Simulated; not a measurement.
# Rh2, r2SCAN: a self-consistent calculation at fixed positions

Program: an electronic-structure code (development build), plane waves with its own PAW datasets. The system is an isolated atom, molecule or cluster in a periodic box.

## Input

Lengths are in Å, energies in eV and positions fractional. Keys for the starting density, mixing and convergence are left out.

```yaml
crystal:
  lattice:
    - [11.215912, 0.0, 0.0]
    - [0.0, 12.599086, 0.0]
    - [0.0, 0.0, 12.927908]
  atoms:
    - { symbol: Rh, position: [0.521332, 0.964575, 0.042712] }
    - { symbol: Rh, position: [0.316387, 0.049124, 0.91053] }
kpoints:
  mp_grid: { grid: [1, 1, 1], shift: [0.0, 0.0, 0.0] }
magnetization:
  spin_polarized: false
scf:
  occupations: { method: fermi_dirac, width: 0.0492 }
  lower_state_search: "off"
hamiltonian:
  pseudopotentials: { kind: paw }
  xc: r2scan
basis:
  ecutwfc: 500
```

## Result

- Free energy: -12818.6534 eV per cell, -6409.3267 eV per atom (its zero depends on the PAW datasets)
- Energy extrapolated to zero smearing: -12818.5489 eV per cell
- Valence electrons: 34
- k-points at the start of the run: 1
- Spin: not polarised

Electrons near each atom are the smooth valence density's integral over a sphere (radii in Å: Rh 1.40). The spheres may overlap, only waves up to 11 Å⁻¹ are summed, and the values aren't ionic charges.

| Atom | Electrons |
|---|---|
| Rh 1 | 15.77 |
| Rh 2 | 15.77 |

Long-wave Fourier components of the smooth valence density, as its integral over the cell times exp(-iG·r), in electrons:

| h k l | d, Å | Re | Im |
|---|---|---|---|
| 0 0 1 | 12.928 | 30.0 | 4.43 |
| 0 1 0 | 12.599 | 31.8 | -1.37 |
| 1 0 0 | 11.216 | -22.9 | -12.8 |
| 0 1 1 | 9.023 | 31.6 | 3.29 |
| 0 1 -1 | 9.023 | 24.6 | -4.72 |
| 1 0 1 | 8.472 | -12.5 | -9.62 |
| 1 0 -1 | 8.472 | -29.0 | -11.0 |
| 1 1 0 | 8.377 | -26.4 | -13.3 |
| 1 -1 0 | 8.377 | -16.7 | -10.3 |
| 1 1 1 | 7.030 | -17.8 | -12.6 |
| 1 1 -1 | 7.030 | -29.4 | -9.74 |
| 1 -1 1 | 7.030 | -5.91 | -4.98 |
| 1 -1 -1 | 7.030 | -25.1 | -10.8 |
| 0 0 2 | 6.464 | 19.8 | 5.99 |

This state isn't known to be the ground state.
